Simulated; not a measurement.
# Cr2F6, r2SCAN: a self-consistent calculation at fixed positions

Program: an electronic-structure code (development build), plane waves with its own PAW datasets. The cell matches entry 2102657 of the Crystallography Open Database, at 0.990 times its volume per atom.

## Input

Lengths are in Å, energies in eV and positions fractional. Keys for the starting density, mixing and convergence are left out.

```yaml
crystal:
  lattice:
    - [2.32393008, 1.3417197, 4.38220693]
    - [-2.32393008, 1.3417197, 4.38220693]
    - [0.0, -2.6834394, 4.38220693]
  atoms:
    - { symbol: Cr, position: [0.0, 0.0, 0.0], spin: 3.0 }
    - { symbol: Cr, position: [0.5, 0.5, 0.5], spin: -3.0 }
    - { symbol: F, position: [0.908, 0.592, 0.25] }
    - { symbol: F, position: [0.25, 0.908, 0.592] }
    - { symbol: F, position: [0.592, 0.25, 0.908] }
    - { symbol: F, position: [0.092, 0.408, 0.75] }
    - { symbol: F, position: [0.75, 0.092, 0.408] }
    - { symbol: F, position: [0.408, 0.75, 0.092] }
kpoints:
  mp_grid: { grid: [5, 5, 5], shift: [0.5, 0.5, 0.5] }
magnetization:
  spin_polarized: true
scf:
  occupations: { method: fermi_dirac }
hamiltonian:
  pseudopotentials: { kind: paw }
  xc: r2scan
basis:
  ecutwfc: 500
```

## Result

- Free energy: -11631.1574 eV per cell, -1453.8947 eV per atom (its zero depends on the PAW datasets)
- Energy extrapolated to zero smearing: -11631.1574 eV per cell
- Valence electrons: 70
- k-points at the start of the run: 23
- Spin: collinear
- Total spin moment of the cell: about 0.0 μB

Electrons near each atom are the smooth valence density's integral over a sphere (radii in Å: Cr 1.40, F 0.96). The spheres may overlap, only waves up to 11 Å⁻¹ are summed, and the values aren't ionic charges. The spin moments are the program's own, from other spheres that don't overlap.

| Atom | Electrons | Spin moment, μB |
|---|---|---|
| Cr 1 | 14.53 | 2.34 |
| Cr 2 | 14.53 | -2.34 |
| F 3 | 6.81 | 0.00 |
| F 4 | 6.81 | 0.00 |
| F 5 | 6.81 | 0.00 |
| F 6 | 6.81 | 0.00 |
| F 7 | 6.81 | 0.00 |
| F 8 | 6.81 | 0.00 |

Long-wave Fourier components of the smooth valence density, as its integral over the cell times exp(-iG·r), in electrons:

| h k l | d, Å | Re | Im |
|---|---|---|---|
| 0 1 1 | 3.433 | 20.8 | 0.00 |
| 1 0 1 | 3.433 | 20.8 | 0.00 |
| 1 1 0 | 3.433 | 20.8 | 0.00 |
| 1 1 2 | 2.546 | 15.5 | 0.00 |
| 1 2 1 | 2.546 | 15.5 | 0.00 |
| 2 1 1 | 2.546 | 15.5 | 0.00 |
| 0 1 -1 | 2.324 | 1.53 | 0.00 |
| 1 0 -1 | 2.324 | 1.53 | 0.00 |
| 1 -1 0 | 2.324 | 1.53 | 0.00 |
| 2 2 2 | 2.191 | -11.8 | 0.00 |
| 0 1 2 | 2.053 | 21.4 | 0.00 |
| 0 2 1 | 2.053 | -21.4 | 0.00 |
| 1 0 2 | 2.053 | -21.4 | 0.00 |
| 1 2 0 | 2.053 | 21.4 | 0.00 |

This state isn't known to be the ground state.
